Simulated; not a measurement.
# NdO2Ir, PBE with spin-orbit coupling: a self-consistent calculation at fixed positions

Program: an electronic-structure code (development build), plane waves with its own PAW datasets. The cell is a known structure type with other elements put in, at an estimated volume. It was generated, and needn't be a real material.

## Input

Lengths are in Å, energies in eV and positions fractional. Keys for the starting density, mixing and convergence are left out.

```yaml
crystal:
  lattice:
    - [3.98730647, 0.0, 0.0]
    - [0.0, 3.98730647, 0.0]
    - [0.0, 0.0, 3.33665376]
  atoms:
    - { symbol: Nd, position: [0.5, 0.5, 0.5], spin: 3, spin_axis: [0.35135, 0.93358, 0.07056] }
    - { symbol: O, position: [0.5, 0.0, 0.0] }
    - { symbol: O, position: [0.0, 0.5, 0.0] }
    - { symbol: Ir, position: [0.0, 0.0, 0.0], spin: 1, spin_axis: [0.35135, 0.93358, 0.07056] }
kpoints:
  mp_grid: { grid: [5, 5, 5], shift: [0.0, 0.0, 0.5] }
magnetization:
  noncollinear: true
  spin_orbit: true
scf:
  occupations: { method: cold, width: 0.0402 }
hamiltonian:
  pseudopotentials: { kind: paw_fr }
  xc: pbe
basis:
  ecutwfc: 420
```

## Result

- Free energy: -20441.5596 eV per cell, -5110.3899 eV per atom (its zero depends on the PAW datasets)
- Energy extrapolated to zero smearing: -20441.5595 eV per cell
- Valence electrons: 43
- k-points at the start of the run: 63
- Spin: spinor wavefunctions
- Total spin moment of the cell: about (2.1, 2.0, 0.0) μB

Electrons near each atom are the smooth valence density's integral over a sphere (radii in Å: Nd 1.40, O 0.95, Ir 1.40). The spheres may overlap, only waves up to 11 Å⁻¹ are summed, and the values aren't ionic charges. The spin moments are the program's own, under a smooth weight round each atom that overlaps its neighbours', so an atom can show some of a neighbour's spin and they needn't add up to the total.

| Atom | Electrons | Spin moment (x, y, z), μB |
|---|---|---|
| Nd 1 | 11.59 | 2.11, 2.03, -0.02 |
| O 2 | 5.78 | -0.01, -0.01, 0.00 |
| O 3 | 5.78 | -0.01, -0.01, 0.00 |
| Ir 4 | 16.42 | -0.11, -0.11, 0.00 |

Long-wave Fourier components of the smooth valence density, as its integral over the cell times exp(-iG·r), in electrons:

| h k l | d, Å | Re | Im |
|---|---|---|---|
| 0 1 0 | 3.987 | 3.63 | 0.00 |
| 1 0 0 | 3.987 | 3.63 | 0.00 |
| 0 0 1 | 3.337 | 12.6 | 0.00 |
| 1 1 0 | 2.820 | 7.00 | 0.00 |
| 1 -1 0 | 2.820 | 7.00 | 0.00 |
| 0 1 1 | 2.559 | 13.5 | 0.00 |
| 0 1 -1 | 2.559 | 13.5 | 0.00 |
| 1 0 1 | 2.559 | 13.5 | 0.00 |
| 1 0 -1 | 2.559 | 13.5 | 0.00 |
| 1 1 1 | 2.154 | -4.00 | 0.00 |
| 1 1 -1 | 2.154 | -4.00 | 0.00 |
| 1 -1 1 | 2.154 | -4.01 | 0.00 |
| 1 -1 -1 | 2.154 | -4.01 | 0.00 |
| 0 2 0 | 1.994 | 15.0 | 0.00 |

This state isn't known to be the ground state. An open f shell has many self-consistent states, and a run often ends in a higher one.
